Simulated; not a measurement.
# Lu4Se8Mg2, r2SCAN: a self-consistent calculation at fixed positions

Program: an electronic-structure code (development build), plane waves with its own PAW datasets. The cell is a known structure type with other elements put in, at an estimated volume. It was generated, and needn't be a real material.

## Input

Lengths are in Å, energies in eV and positions fractional. Keys for the starting density, mixing and convergence are left out.

```yaml
crystal:
  lattice:
    - [0.0, 5.704795, 5.704795]
    - [5.704795, 0.0, 5.704795]
    - [5.704795, 5.704795, 0.0]
  atoms:
    - { symbol: Lu, position: [0.625, 0.625, 0.625] }
    - { symbol: Lu, position: [0.125, 0.625, 0.625] }
    - { symbol: Lu, position: [0.625, 0.625, 0.125] }
    - { symbol: Lu, position: [0.625, 0.125, 0.625] }
    - { symbol: Se, position: [0.374, 0.374, 0.374] }
    - { symbol: Se, position: [0.372, 0.876, 0.876] }
    - { symbol: Se, position: [0.374, 0.374, 0.878] }
    - { symbol: Se, position: [0.876, 0.372, 0.876] }
    - { symbol: Se, position: [0.878, 0.374, 0.374] }
    - { symbol: Se, position: [0.876, 0.876, 0.876] }
    - { symbol: Se, position: [0.374, 0.878, 0.374] }
    - { symbol: Se, position: [0.876, 0.876, 0.372] }
    - { symbol: Mg, position: [0.0, 0.0, 0.0] }
    - { symbol: Mg, position: [0.25, 0.25, 0.25] }
kpoints:
  mp_grid: { grid: [3, 3, 3], shift: [0.0, 0.0, 0.0] }
magnetization:
  spin_polarized: false
scf:
  occupations: { method: fermi_dirac }
  lower_state_search: "off"
hamiltonian:
  pseudopotentials: { kind: paw }
  xc: r2scan
basis:
  ecutwfc: 500
```

## Result

- Free energy: -106678.8205 eV per cell, -7619.9158 eV per atom (its zero depends on the PAW datasets)
- Energy extrapolated to zero smearing: -106678.8205 eV per cell
- Valence electrons: 248
- k-points at the start of the run: 4
- Spin: not polarised

Electrons near each atom are the smooth valence density's integral over a sphere (radii in Å: Lu 1.40, Se 1.40, Mg 1.40). The spheres may overlap, only waves up to 11 Å⁻¹ are summed, and the values aren't ionic charges.

| Atom | Electrons |
|---|---|
| Lu 1 | 22.66 |
| Lu 2 | 22.66 |
| Lu 3 | 22.66 |
| Lu 4 | 22.66 |
| Se 5 | 15.18 |
| Se 6 | 15.18 |
| Se 7 | 15.18 |
| Se 8 | 15.18 |
| Se 9 | 15.18 |
| Se 10 | 15.18 |
| Se 11 | 15.18 |
| Se 12 | 15.18 |
| Mg 13 | 9.19 |
| Mg 14 | 9.19 |

Long-wave Fourier components of the smooth valence density, as its integral over the cell times exp(-iG·r), in electrons:

| h k l | d, Å | Re | Im |
|---|---|---|---|
| 0 0 1 | 6.587 | -22.1 | 22.1 |
| 0 1 0 | 6.587 | -22.1 | 22.1 |
| 1 0 0 | 6.587 | -22.1 | 22.1 |
| 1 1 1 | 6.587 | -22.1 | -22.1 |
| 0 1 -1 | 4.034 | 15.6 | 0.00 |
| 1 0 -1 | 4.034 | 15.6 | 0.00 |
| 1 1 2 | 4.034 | 15.6 | 0.00 |
| 1 2 1 | 4.034 | 15.6 | 0.00 |
| 1 -1 0 | 4.034 | 15.6 | 0.00 |
| 2 1 1 | 4.034 | 15.6 | 0.00 |
| 0 1 2 | 3.440 | 33.7 | 33.7 |
| 0 2 1 | 3.440 | 33.7 | 33.7 |
| 1 0 2 | 3.440 | 33.7 | 33.7 |
| 1 1 -1 | 3.440 | 33.7 | -33.7 |

This state isn't known to be the ground state.
